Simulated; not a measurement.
# SmAu2Si2, r2SCAN: a self-consistent calculation at fixed positions

Program: an electronic-structure code (development build), plane waves with its own PAW datasets. The cell is a known structure type with other elements put in, at an estimated volume. It was generated, and needn't be a real material.

## Input

Lengths are in Å, energies in eV and positions fractional. Keys for the starting density, mixing and convergence are left out.

```yaml
crystal:
  lattice:
    - [0.0, 4.270153, 0.0]
    - [4.270153, 0.0, 0.0]
    - [2.135077, 2.135077, -5.115744]
  atoms:
    - { symbol: Sm, position: [0.0, 0.0, 0.0] }
    - { symbol: Au, position: [0.75, 0.25, 0.5] }
    - { symbol: Au, position: [0.25, 0.75, 0.5] }
    - { symbol: Si, position: [0.368, 0.368, 0.264] }
    - { symbol: Si, position: [0.632, 0.632, 0.736] }
kpoints:
  mp_grid: { grid: [5, 5, 4], shift: [0.0, 0.0, 0.5] }
magnetization:
  spin_polarized: false
scf:
  occupations: { method: fermi_dirac, width: 0.1051 }
  lower_state_search: standard
hamiltonian:
  pseudopotentials: { kind: paw }
  xc: r2scan
basis:
  ecutwfc: 500
```

## Result

- Free energy: -35860.8850 eV per cell, -7172.1770 eV per atom (its zero depends on the PAW datasets)
- Energy extrapolated to zero smearing: -35860.7958 eV per cell
- Valence electrons: 62
- k-points at the start of the run: 30
- Spin: not polarised

Electrons near each atom are the smooth valence density's integral over a sphere (radii in Å: Sm 1.40, Au 1.40, Si 1.40). The spheres may overlap, only waves up to 11 Å⁻¹ are summed, and the values aren't ionic charges.

| Atom | Electrons |
|---|---|
| Sm 1 | 13.66 |
| Au 2 | 18.22 |
| Au 3 | 18.22 |
| Si 4 | 3.65 |
| Si 5 | 3.65 |

Long-wave Fourier components of the smooth valence density, as its integral over the cell times exp(-iG·r), in electrons:

| h k l | d, Å | Re | Im |
|---|---|---|---|
| 0 0 1 | 5.116 | -19.7 | 0.00 |
| 0 1 0 | 3.941 | 8.21 | 0.00 |
| 0 1 1 | 3.941 | 8.20 | 0.00 |
| 1 0 0 | 3.941 | 8.21 | 0.00 |
| 1 0 1 | 3.941 | 8.20 | 0.00 |
| 1 1 1 | 3.019 | -12.8 | 0.00 |
| 1 -1 0 | 3.019 | -12.8 | 0.00 |
| 0 1 -1 | 2.665 | 8.73 | 0.00 |
| 1 0 2 | 2.665 | 8.73 | 0.00 |
| 1 0 -1 | 2.665 | 8.73 | 0.00 |
| 0 1 2 | 2.665 | 8.73 | 0.00 |
| 1 1 0 | 2.600 | 27.6 | 0.00 |
| 1 1 2 | 2.600 | 27.6 | 0.00 |
| 1 -1 1 | 2.600 | 27.6 | 0.00 |

This state isn't known to be the ground state.
